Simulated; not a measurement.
# Rb2WBr6, PBE: a self-consistent calculation at fixed positions

Program: an electronic-structure code (development build), plane waves with its own PAW datasets. The cell is a crystal's, with a point defect. It was generated, and needn't be a real material.

## Input

Lengths are in Å, energies in eV and positions fractional. Keys for the starting density, mixing and convergence are left out.

```yaml
crystal:
  lattice:
    - [-0.052741, 5.365352, 5.063897]
    - [5.241448, -0.115877, 5.127032]
    - [5.202978, 5.390018, -0.077407]
  atoms:
    - { symbol: Rb, position: [0.250581, 0.230124, 0.257863] }
    - { symbol: Rb, position: [0.785629, 0.764449, 0.697589] }
    - { symbol: W, position: [0.784471, 0.265315, 0.220333] }
    - { symbol: Br, position: [0.260032, 0.796611, 0.20932] }
    - { symbol: Br, position: [0.217398, 0.786515, 0.713557] }
    - { symbol: Br, position: [0.772023, 0.241452, 0.762766] }
    - { symbol: Br, position: [0.270619, 0.230725, 0.721664] }
    - { symbol: Br, position: [0.728068, 0.743238, 0.225386] }
    - { symbol: Br, position: [0.011686, 0.004941, 0.007077] }
kpoints:
  mp_grid: { grid: [3, 3, 3], shift: [0.0, 0.0, 0.0] }
magnetization:
  spin_polarized: false
scf:
  occupations: { method: tetrahedron }
  lower_state_search: "off"
hamiltonian:
  pseudopotentials: { kind: paw }
  xc: pbe
basis:
  ecutwfc: 420
```

## Result

- Free energy: -33615.7986 eV per cell, -3735.0887 eV per atom (its zero depends on the PAW datasets)
- Valence electrons: 74
- k-points at the start of the run: 14
- Spin: not polarised

Electrons near each atom are the smooth valence density's integral over a sphere (radii in Å: Rb 1.40, W 1.40, Br 1.40). The spheres may overlap, only waves up to 11 Å⁻¹ are summed, and the values aren't ionic charges.

| Atom | Electrons |
|---|---|
| Rb 1 | 7.46 |
| Rb 2 | 7.45 |
| W 3 | 11.91 |
| Br 4 | 6.04 |
| Br 5 | 6.10 |
| Br 6 | 5.99 |
| Br 7 | 6.03 |
| Br 8 | 5.98 |
| Br 9 | 6.19 |

Long-wave Fourier components of the smooth valence density, as its integral over the cell times exp(-iG·r), in electrons:

| h k l | d, Å | Re | Im |
|---|---|---|---|
| 0 1 0 | 6.165 | 9.64 | -6.26 |
| 0 0 1 | 6.109 | 5.36 | -6.17 |
| 1 0 0 | 6.069 | 9.55 | 5.06 |
| 1 1 1 | 5.990 | 1.76 | -6.81 |
| 1 0 1 | 5.434 | 7.73 | 2.96 |
| 0 1 1 | 5.248 | -3.66 | -1.33 |
| 1 1 0 | 5.133 | 7.41 | -5.82 |
| 1 -1 0 | 3.808 | 1.79 | -2.85 |
| 0 1 -1 | 3.782 | 10.8 | -3.21 |
| 1 1 2 | 3.743 | 0.68 | 2.33 |
| 2 1 1 | 3.683 | 10.8 | -3.05 |
| 1 0 -1 | 3.675 | 1.05 | 0.98 |
| 1 2 1 | 3.664 | 1.24 | -2.66 |
| 1 -1 1 | 3.288 | 1.61 | 4.76 |

This state isn't known to be the ground state.
